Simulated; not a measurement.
# Tl4Ag4Br4S4, PBE: a self-consistent calculation at fixed positions

Program: an electronic-structure code (development build), plane waves with its own PAW datasets. The cell is a known structure type with other elements put in, then strained and with its atoms displaced. It was generated, and needn't be a real material.

## Input

Lengths are in Å, energies in eV and positions fractional. Keys for the starting density, mixing and convergence are left out.

```yaml
crystal:
  lattice:
    - [9.108873, -0.033714, 0.080122]
    - [4.588822, -9.366605, 0.055602]
    - [-0.041023, 0.007802, -4.692364]
  atoms:
    - { symbol: Tl, position: [0.743034, 0.9886, 0.494053] }
    - { symbol: Tl, position: [0.263664, 0.999463, 0.496776] }
    - { symbol: Tl, position: [0.846014, 0.293316, 0.511348] }
    - { symbol: Tl, position: [0.152954, 0.705303, 0.497717] }
    - { symbol: Ag, position: [0.573142, 0.263503, 0.997451] }
    - { symbol: Ag, position: [0.417025, 0.71869, 0.022351] }
    - { symbol: Ag, position: [0.855424, 0.714492, 0.00319] }
    - { symbol: Ag, position: [0.147578, 0.288617, 0.012619] }
    - { symbol: Br, position: [0.751333, 0.485749, 0.98267] }
    - { symbol: Br, position: [0.249372, 0.5036, 0.99566] }
    - { symbol: Br, position: [0.516834, 0.985899, 0.998985] }
    - { symbol: Br, position: [0.992529, 0.999386, 0.98864] }
    - { symbol: S, position: [0.605629, 0.261042, 0.498177] }
    - { symbol: S, position: [0.388012, 0.7521, 0.49536] }
    - { symbol: S, position: [0.869929, 0.727291, 0.534621] }
    - { symbol: S, position: [0.134125, 0.263642, 0.503001] }
kpoints:
  mp_grid: { grid: [3, 2, 4], shift: [0.0, 0.5, 0.5] }
magnetization:
  spin_polarized: false
scf:
  occupations: { method: gaussian, width: 0.0364 }
  lower_state_search: "off"
hamiltonian:
  pseudopotentials: { kind: paw }
  xc: pbe
basis:
  ecutwfc: 420
```

## Result

- Free energy: -90878.9664 eV per cell, -5679.9354 eV per atom (its zero depends on the PAW datasets)
- Energy extrapolated to zero smearing: -90878.9639 eV per cell
- Valence electrons: 180
- k-points at the start of the run: 12
- Spin: not polarised

Electrons near each atom are the smooth valence density's integral over a sphere (radii in Å: Tl 1.40, Ag 1.40, Br 1.40, S 1.32). The spheres may overlap, only waves up to 11 Å⁻¹ are summed, and the values aren't ionic charges.

| Atom | Electrons |
|---|---|
| Tl 1 | 11.36 |
| Tl 2 | 11.40 |
| Tl 3 | 11.38 |
| Tl 4 | 11.39 |
| Ag 5 | 18.09 |
| Ag 6 | 18.10 |
| Ag 7 | 18.13 |
| Ag 8 | 18.09 |
| Br 9 | 6.07 |
| Br 10 | 6.07 |
| Br 11 | 6.04 |
| Br 12 | 6.03 |
| S 13 | 5.54 |
| S 14 | 5.65 |
| S 15 | 5.56 |
| S 16 | 5.47 |

Long-wave Fourier components of the smooth valence density, as its integral over the cell times exp(-iG·r), in electrons:

| h k l | d, Å | Re | Im |
|---|---|---|---|
| 0 1 0 | 9.350 | 2.37 | 0.81 |
| 1 1 0 | 8.212 | -0.15 | 2.77 |
| 1 0 0 | 8.165 | 1.07 | -0.34 |
| 1 2 0 | 5.161 | -3.06 | 2.30 |
| 1 -1 0 | 5.126 | -10.4 | 0.99 |
| 0 0 1 | 4.692 | 26.8 | -1.66 |
| 0 2 0 | 4.675 | -53.0 | 0.23 |
| 2 1 0 | 4.554 | -52.8 | -2.11 |
| 0 1 -1 | 4.199 | -24.7 | -0.47 |
| 0 1 1 | 4.188 | -21.6 | -1.07 |
| 2 2 0 | 4.106 | -8.65 | -3.05 |
| 1 1 -1 | 4.104 | -16.2 | 2.71 |
| 1 0 -1 | 4.093 | -12.9 | -2.15 |
| 2 0 0 | 4.082 | -14.4 | 1.46 |

This state isn't known to be the ground state.
